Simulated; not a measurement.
# PdLuO4Bi2, PBE: a self-consistent calculation at fixed positions

Program: an electronic-structure code (development build), plane waves with its own PAW datasets. The cell is a known structure type with other elements put in, then strained and with its atoms displaced. It was generated, and needn't be a real material.

## Input

Lengths are in Å, energies in eV and positions fractional. Keys for the starting density, mixing and convergence are left out.

```yaml
crystal:
  lattice:
    - [3.808399, -0.010528, 0.002433]
    - [-0.010528, 3.69352, -1.5e-05]
    - [0.005636, -3.5e-05, 8.600479]
  atoms:
    - { symbol: Pd, position: [0.993021, 0.993202, 0.50764] }
    - { symbol: Lu, position: [0.01181, 0.99619, 0.992052] }
    - { symbol: O, position: [0.501594, 0.9883, 0.835331] }
    - { symbol: O, position: [0.022138, 0.497313, 0.851289] }
    - { symbol: O, position: [0.490895, 0.977269, 0.15269] }
    - { symbol: O, position: [0.983078, 0.501226, 0.159807] }
    - { symbol: Bi, position: [0.495021, 0.487381, 0.732123] }
    - { symbol: Bi, position: [0.512753, 0.488552, 0.27947] }
kpoints:
  mp_grid: { grid: [5, 5, 2], shift: [0.5, 0.5, 0.5] }
magnetization:
  spin_polarized: false
scf:
  occupations: { method: fermi_dirac }
  lower_state_search: "off"
hamiltonian:
  pseudopotentials: { kind: paw }
  xc: pbe
basis:
  ecutwfc: 420
```

## Result

- Free energy: -48769.1443 eV per cell, -6096.1430 eV per atom (its zero depends on the PAW datasets)
- Energy extrapolated to zero smearing: -48769.1024 eV per cell
- Valence electrons: 97
- k-points at the start of the run: 25
- Spin: not polarised

Electrons near each atom are the smooth valence density's integral over a sphere (radii in Å: Pd 1.40, Lu 1.40, O 0.95, Bi 1.40). The spheres may overlap, only waves up to 11 Å⁻¹ are summed, and the values aren't ionic charges.

| Atom | Electrons |
|---|---|
| Pd 1 | 17.08 |
| Lu 2 | 23.11 |
| O 3 | 5.85 |
| O 4 | 5.82 |
| O 5 | 5.76 |
| O 6 | 5.76 |
| Bi 7 | 13.11 |
| Bi 8 | 12.96 |

Long-wave Fourier components of the smooth valence density, as its integral over the cell times exp(-iG·r), in electrons:

| h k l | d, Å | Re | Im |
|---|---|---|---|
| 0 0 1 | 8.601 | 15.3 | 2.11 |
| 0 0 2 | 4.300 | 6.47 | 1.97 |
| 1 0 0 | 3.808 | 13.7 | -0.77 |
| 0 1 0 | 3.693 | 13.6 | 0.64 |
| 1 0 1 | 3.484 | 10.3 | -1.31 |
| 1 0 -1 | 3.481 | 6.89 | -3.31 |
| 0 1 -1 | 3.394 | 7.73 | -1.19 |
| 0 1 1 | 3.394 | 8.48 | 2.51 |
| 0 0 3 | 2.867 | -5.19 | 3.33 |
| 1 0 2 | 2.853 | 43.0 | -1.00 |
| 1 0 -2 | 2.849 | 41.7 | -1.04 |
| 0 1 -2 | 2.802 | 40.4 | 2.44 |
| 0 1 2 | 2.802 | 41.4 | 0.70 |
| 1 -1 0 | 2.659 | 23.5 | -2.05 |

This state isn't known to be the ground state.
